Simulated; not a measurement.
# O4Pb2Li4, BLYP with spin-orbit coupling: a self-consistent calculation at fixed positions

Program: an electronic-structure code (development build), plane waves with its own PAW datasets. The cell is a known structure type with other elements put in, then strained and with its atoms displaced. It was generated, and needn't be a real material.

## Input

Lengths are in Å, energies in eV and positions fractional. Keys for the starting density, mixing and convergence are left out.

```yaml
crystal:
  lattice:
    - [2.474788, 3.952434, 2.905201]
    - [5.659452, -0.085197, -0.195647]
    - [-2.596805, 4.074619, -2.961983]
  atoms:
    - { symbol: O, position: [0.646076, 0.846345, 0.731478] }
    - { symbol: O, position: [0.275847, 0.632873, 0.145557] }
    - { symbol: O, position: [0.369112, 0.177266, 0.254512] }
    - { symbol: O, position: [0.798169, 0.363261, 0.890336] }
    - { symbol: Pb, position: [0.37048, 0.752521, 0.856222] }
    - { symbol: Pb, position: [0.618079, 0.263156, 0.148679] }
    - { symbol: Li, position: [0.511882, 0.961883, 0.433376] }
    - { symbol: Li, position: [0.996939, 0.491401, 0.997408] }
    - { symbol: Li, position: [0.022039, 0.477275, 0.527548] }
    - { symbol: Li, position: [0.036224, 0.01425, 0.501018] }
kpoints:
  mp_grid: { grid: [4, 4, 4], shift: [0.5, 0.5, 0.5] }
magnetization:
  noncollinear: true
  spin_orbit: true
scf:
  occupations: { method: fermi_dirac }
hamiltonian:
  pseudopotentials: { kind: paw_fr }
  xc: blyp
basis:
  ecutwfc: 420
```

## Result

- Free energy: -27044.7428 eV per cell, -2704.4743 eV per atom (its zero depends on the PAW datasets)
- Energy extrapolated to zero smearing: -27044.7426 eV per cell
- Valence electrons: 64
- k-points at the start of the run: 32
- Spin: spinor wavefunctions, with every site's spin moment under 0.01 μB

Electrons near each atom are the smooth valence density's integral over a sphere (radii in Å: O 0.95, Pb 1.40, Li 1.40). The spheres may overlap, only waves up to 11 Å⁻¹ are summed, and the values aren't ionic charges.

| Atom | Electrons |
|---|---|
| O 1 | 5.70 |
| O 2 | 5.70 |
| O 3 | 5.88 |
| O 4 | 5.71 |
| Pb 5 | 12.24 |
| Pb 6 | 12.69 |
| Li 7 | 3.06 |
| Li 8 | 4.33 |
| Li 9 | 3.14 |
| Li 10 | 2.94 |

Long-wave Fourier components of the smooth valence density, as its integral over the cell times exp(-iG·r), in electrons:

| h k l | d, Å | Re | Im |
|---|---|---|---|
| 0 0 1 | 4.862 | 15.3 | -1.56 |
| 1 0 0 | 4.789 | -16.6 | -0.90 |
| 0 1 -1 | 4.669 | 9.78 | -1.77 |
| 1 1 0 | 4.532 | 7.34 | -1.87 |
| 0 1 0 | 4.409 | -2.50 | -0.60 |
| 1 0 1 | 4.012 | -11.5 | 4.38 |
| 1 1 -1 | 3.866 | -3.17 | 0.54 |
| 1 0 -1 | 3.019 | -0.45 | -2.81 |
| 1 -1 1 | 2.987 | -24.8 | -1.54 |
| 1 1 1 | 2.948 | 24.9 | -2.46 |
| 0 1 -2 | 2.829 | 1.65 | -2.81 |
| 1 2 -1 | 2.806 | 0.07 | 2.22 |
| 2 1 0 | 2.740 | -1.20 | -4.95 |
| 1 -1 0 | 2.659 | -16.2 | 1.76 |

This state isn't known to be the ground state.
